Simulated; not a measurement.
# Ca7H2Tl3, PBE: a self-consistent calculation at fixed positions

Program: an electronic-structure code (development build), plane waves with its own PAW datasets. The cell is a known structure type with other elements put in, then strained and with its atoms displaced. It was generated, and needn't be a real material.

## Input

Lengths are in Å, energies in eV and positions fractional. Keys for the starting density, mixing and convergence are left out.

```yaml
crystal:
  lattice:
    - [4.994046, 0.010614, 0.028659]
    - [2.470206, -12.555793, -0.090759]
    - [-0.028542, -0.041424, -4.930744]
  atoms:
    - { symbol: Ca, position: [0.997944, 0.00162, 0.01593] }
    - { symbol: H, position: [0.120484, 0.781407, 0.984684] }
    - { symbol: H, position: [0.921277, 0.202311, 0.019386] }
    - { symbol: Ca, position: [0.429028, 0.194965, 0.969156] }
    - { symbol: Ca, position: [0.591024, 0.812971, 0.017943] }
    - { symbol: Ca, position: [0.228315, 0.601836, 0.981421] }
    - { symbol: Ca, position: [0.809541, 0.395408, 0.954861] }
    - { symbol: Tl, position: [0.302189, 0.413189, 0.482015] }
    - { symbol: Tl, position: [0.671937, 0.596138, 0.493753] }
    - { symbol: Tl, position: [0.515503, 0.992155, 0.510724] }
    - { symbol: Ca, position: [0.102065, 0.790141, 0.517256] }
    - { symbol: Ca, position: [0.898259, 0.193946, 0.45637] }
kpoints:
  mp_grid: { grid: [4, 2, 4], shift: [0.0, 0.5, 0.5] }
magnetization:
  spin_polarized: false
scf:
  occupations: { method: fermi_dirac, width: 0.0371 }
  lower_state_search: "off"
hamiltonian:
  pseudopotentials: { kind: paw }
  xc: pbe
basis:
  ecutwfc: 420
```

## Result

- Free energy: -47085.3613 eV per cell, -3923.7801 eV per atom (its zero depends on the PAW datasets)
- Energy extrapolated to zero smearing: -47085.3391 eV per cell
- Valence electrons: 111
- k-points at the start of the run: 16
- Spin: not polarised

Electrons near each atom are the smooth valence density's integral over a sphere (radii in Å: Ca 1.40, H 0.66, Tl 1.40). The spheres may overlap, only waves up to 11 Å⁻¹ are summed, and the values aren't ionic charges.

| Atom | Electrons |
|---|---|
| Ca 1 | 8.45 |
| H 2 | 0.64 |
| H 3 | 0.65 |
| Ca 4 | 8.45 |
| Ca 5 | 8.46 |
| Ca 6 | 8.45 |
| Ca 7 | 8.42 |
| Tl 8 | 11.30 |
| Tl 9 | 11.32 |
| Tl 10 | 11.35 |
| Ca 11 | 8.46 |
| Ca 12 | 8.47 |

Long-wave Fourier components of the smooth valence density, as its integral over the cell times exp(-iG·r), in electrons:

| h k l | d, Å | Re | Im |
|---|---|---|---|
| 0 1 0 | 12.560 | -1.08 | 1.14 |
| 0 2 0 | 6.280 | 5.50 | -0.47 |
| 0 0 1 | 4.930 | -5.95 | 0.75 |
| 1 0 0 | 4.902 | -6.48 | 0.61 |
| 1 1 0 | 4.894 | 1.81 | 1.23 |
| 0 1 1 | 4.615 | 3.39 | -2.99 |
| 0 1 -1 | 4.563 | 4.13 | 0.04 |
| 1 -1 0 | 4.297 | -1.10 | 5.00 |
| 1 2 0 | 4.281 | -2.57 | 0.54 |
| 0 3 0 | 4.187 | -0.31 | 0.13 |
| 0 2 1 | 3.910 | -6.92 | 0.99 |
| 0 2 -1 | 3.847 | -5.08 | 0.28 |
| 1 -2 0 | 3.549 | -7.12 | -0.70 |
| 1 3 0 | 3.534 | -6.66 | -5.21 |

This state isn't known to be the ground state.
